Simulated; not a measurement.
# NiLi2, LDA: a self-consistent calculation at fixed positions

Program: an electronic-structure code (development build), plane waves with its own PAW datasets. The cell is a known structure type with other elements put in, at an estimated volume. It was generated, and needn't be a real material.

## Input

Lengths are in Å, energies in eV and positions fractional. Keys for the starting density, mixing and convergence are left out.

```yaml
crystal:
  lattice:
    - [1.88068357, 1.08581439, 2.75737104]
    - [-1.88068357, 1.08581439, 2.75737104]
    - [0.0, -2.17162978, 2.75737104]
  atoms:
    - { symbol: Ni, position: [0.0, 0.0, 0.0] }
    - { symbol: Li, position: [0.25, 0.25, 0.25] }
    - { symbol: Li, position: [0.75, 0.75, 0.75] }
kpoints:
  mp_grid: { grid: [6, 6, 6], shift: [0.0, 0.0, 0.0] }
magnetization:
  spin_polarized: false
scf:
  occupations: { method: tetrahedron }
  lower_state_search: "off"
hamiltonian:
  pseudopotentials: { kind: paw }
  xc: lda
basis:
  ecutwfc: 420
```

## Result

- Free energy: -6174.8137 eV per cell, -2058.2712 eV per atom (its zero depends on the PAW datasets)
- Valence electrons: 24
- k-points at the start of the run: 32
- Spin: not polarised

Electrons near each atom are the smooth valence density's integral over a sphere (radii in Å: Ni 1.38, Li 1.40). The spheres may overlap, only waves up to 11 Å⁻¹ are summed, and the values aren't ionic charges.

| Atom | Electrons |
|---|---|
| Ni 1 | 17.66 |
| Li 2 | 3.54 |
| Li 3 | 3.54 |

Long-wave Fourier components of the smooth valence density, as its integral over the cell times exp(-iG·r), in electrons:

| h k l | d, Å | Re | Im |
|---|---|---|---|
| 0 1 0 | 3.031 | 13.7 | 0.00 |
| 1 0 0 | 3.031 | 13.7 | 0.00 |
| 0 0 1 | 3.031 | 13.7 | 0.00 |
| 1 1 1 | 2.757 | 13.0 | 0.00 |
| 0 1 1 | 2.559 | 9.14 | 0.00 |
| 1 1 0 | 2.559 | 9.14 | 0.00 |
| 1 0 1 | 2.559 | 9.14 | 0.00 |
| 0 1 -1 | 1.881 | 12.9 | 0.00 |
| 1 -1 0 | 1.881 | 12.9 | 0.00 |
| 1 0 -1 | 1.881 | 12.9 | 0.00 |
| 1 2 1 | 1.746 | 12.0 | 0.00 |
| 2 1 1 | 1.746 | 12.0 | 0.00 |
| 1 1 2 | 1.746 | 12.0 | 0.00 |
| 1 1 -1 | 1.598 | 8.46 | 0.00 |

This state isn't known to be the ground state.
